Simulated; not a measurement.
# MnFe2Si, a composed functional: a self-consistent calculation at fixed positions

Program: an electronic-structure code (development build), plane waves with its own PAW datasets. The cell matches entry 1539791 of the Crystallography Open Database, at 1.005 times its volume per atom.

## Input

Lengths are in Å, energies in eV and positions fractional. Keys for the starting density, mixing and convergence are left out.

```yaml
crystal:
  lattice:
    - [0.0, 2.799732, 2.799732]
    - [2.799732, 0.0, 2.799732]
    - [2.799732, 2.799732, 0.0]
  atoms:
    - { symbol: Mn, position: [0.0, 0.0, 0.0] }
    - { symbol: Fe, position: [0.25, 0.25, 0.25] }
    - { symbol: Fe, position: [0.75, 0.75, 0.75] }
    - { symbol: Si, position: [0.5, 0.5, 0.5] }
kpoints:
  mp_grid: { grid: [3, 3, 3], shift: [0, 0, 0] }
magnetization:
  spin_polarized: false
scf:
  occupations: { method: fermi_dirac, width: 0.1362 }
hamiltonian:
  pseudopotentials: { kind: paw }
  xc:
    exchange: pbe
    correlation: pbe
    exx: { coeff: 0.249, omega: 0.172 }
basis:
  ecutwfc: 420
```

## Result

The hybrid ran on the mesh above. Its free energy and density were then corrected to a 6×6×6 mesh, by adding the change that a PBE run showed between the two meshes.

- Free energy: -13488.4066 eV per cell, -3372.1016 eV per atom (its zero depends on the PAW datasets)
- Valence electrons: 51
- k-points at the start of the run: 4
- Spin: not polarised

Electrons near each atom are the smooth valence density's integral over a sphere (radii in Å: Mn 1.40, Fe 1.40, Si 1.40). The spheres may overlap, only waves up to 11 Å⁻¹ are summed, and the values aren't ionic charges.

| Atom | Electrons |
|---|---|
| Mn 1 | 15.08 |
| Fe 2 | 16.34 |
| Fe 3 | 16.34 |
| Si 4 | 3.92 |

Long-wave Fourier components of the smooth valence density, as its integral over the cell times exp(-iG·r), in electrons:

| h k l | d, Å | Re | Im |
|---|---|---|---|
| 0 0 1 | 3.233 | 9.58 | 0.00 |
| 0 1 0 | 3.233 | 9.58 | 0.00 |
| 1 0 0 | 3.233 | 9.58 | 0.00 |
| 1 1 1 | 3.233 | 9.58 | 0.00 |
| 0 1 1 | 2.800 | -11.2 | 0.00 |
| 1 0 1 | 2.800 | -11.2 | 0.00 |
| 1 1 0 | 2.800 | -11.2 | 0.00 |
| 0 1 -1 | 1.980 | 23.8 | 0.00 |
| 1 0 -1 | 1.980 | 23.8 | 0.00 |
| 1 1 2 | 1.980 | 23.8 | 0.00 |
| 1 2 1 | 1.980 | 23.8 | 0.00 |
| 1 -1 0 | 1.980 | 23.8 | 0.00 |
| 2 1 1 | 1.980 | 23.8 | 0.00 |
| 0 1 2 | 1.688 | 6.30 | 0.00 |

A later search on this cell and these settings reached a state 42 meV per atom lower, so the state above isn't the ground state.
